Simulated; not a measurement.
# Ba2CuBrO2, r2SCAN +U: a self-consistent calculation at fixed positions

Program: an electronic-structure code (development build), plane waves with its own PAW datasets. The cell is strained, with displaced atoms. It was generated, and needn't be a real material.

## Input

Lengths are in Å, energies in eV and positions fractional. Keys for the starting density, mixing and convergence are left out.

```yaml
crystal:
  lattice:
    - [4.368752, -0.060791, 0.040389]
    - [-2.237023, 3.863498, -0.035853]
    - [-2.109413, 1.266684, 9.706563]
  atoms:
    - { symbol: Ba, position: [0.711326, 0.22211, 0.215421] }
    - { symbol: Ba, position: [0.293992, 0.781439, 0.748337] }
    - { symbol: Cu, position: [0.485786, 0.492289, 0.519449] }
    - { symbol: Br, position: [0.005584, 0.994961, 0.00085] }
    - { symbol: O, position: [0.469516, 0.597355, 0.320727] }
    - { symbol: O, position: [0.549872, 0.41825, 0.697173] }
kpoints:
  mp_grid: { grid: [5, 5, 2], shift: [0.0, 0.5, 0.5] }
magnetization:
  spin_polarized: true
scf:
  occupations: { method: methfessel_paxton, width: 0.0603 }
hamiltonian:
  pseudopotentials: { kind: paw }
  xc: r2scan
  hubbard:
    projectors: all-electron-ortho-atomic
    sites: [{ species: Cu, l: d, u_eff: 1.16 }]
basis:
  ecutwfc: 500
```

## Result

- Free energy: -22497.6468 eV per cell, -3749.6078 eV per atom (its zero depends on the PAW datasets)
- Energy extrapolated to zero smearing: -22497.6468 eV per cell
- Valence electrons: 58
- k-points at the start of the run: 25
- Spin: collinear, with every site's spin moment under 0.01 μB

Electrons near each atom are the smooth valence density's integral over a sphere (radii in Å: Ba 1.40, Cu 1.40, Br 1.40, O 0.95). The spheres may overlap, only waves up to 11 Å⁻¹ are summed, and the values aren't ionic charges.

| Atom | Electrons |
|---|---|
| Ba 1 | 7.35 |
| Ba 2 | 7.39 |
| Cu 3 | 19.11 |
| Br 4 | 6.15 |
| O 5 | 5.60 |
| O 6 | 5.74 |

Eigenvalues of the Hubbard occupation matrices (spin up; spin down):

- Cu 3 3d: 0.84 0.99 0.99 1.00 1.00; 0.84 0.99 0.99 1.00 1.00

Long-wave Fourier components of the smooth valence density, as its integral over the cell times exp(-iG·r), in electrons:

| h k l | d, Å | Re | Im |
|---|---|---|---|
| 0 0 1 | 9.730 | -14.5 | 2.65 |
| 0 0 2 | 4.865 | 1.56 | -5.98 |
| 0 1 0 | 3.803 | -18.8 | -0.20 |
| 1 -1 -1 | 3.797 | -21.6 | -3.23 |
| 1 -1 0 | 3.732 | 17.3 | 0.33 |
| 1 0 0 | 3.725 | -24.2 | -0.92 |
| 0 1 1 | 3.699 | 19.0 | -2.89 |
| 1 0 -1 | 3.622 | 16.2 | 4.36 |
| 0 1 -1 | 3.404 | 25.3 | 1.66 |
| 1 -1 -2 | 3.370 | 26.4 | 2.21 |
| 1 0 1 | 3.352 | 27.7 | -0.05 |
| 0 0 3 | 3.244 | -4.31 | 3.00 |
| 1 -1 1 | 3.239 | -9.02 | 0.55 |
| 0 1 2 | 3.192 | -12.1 | 1.98 |

This state isn't known to be the ground state.
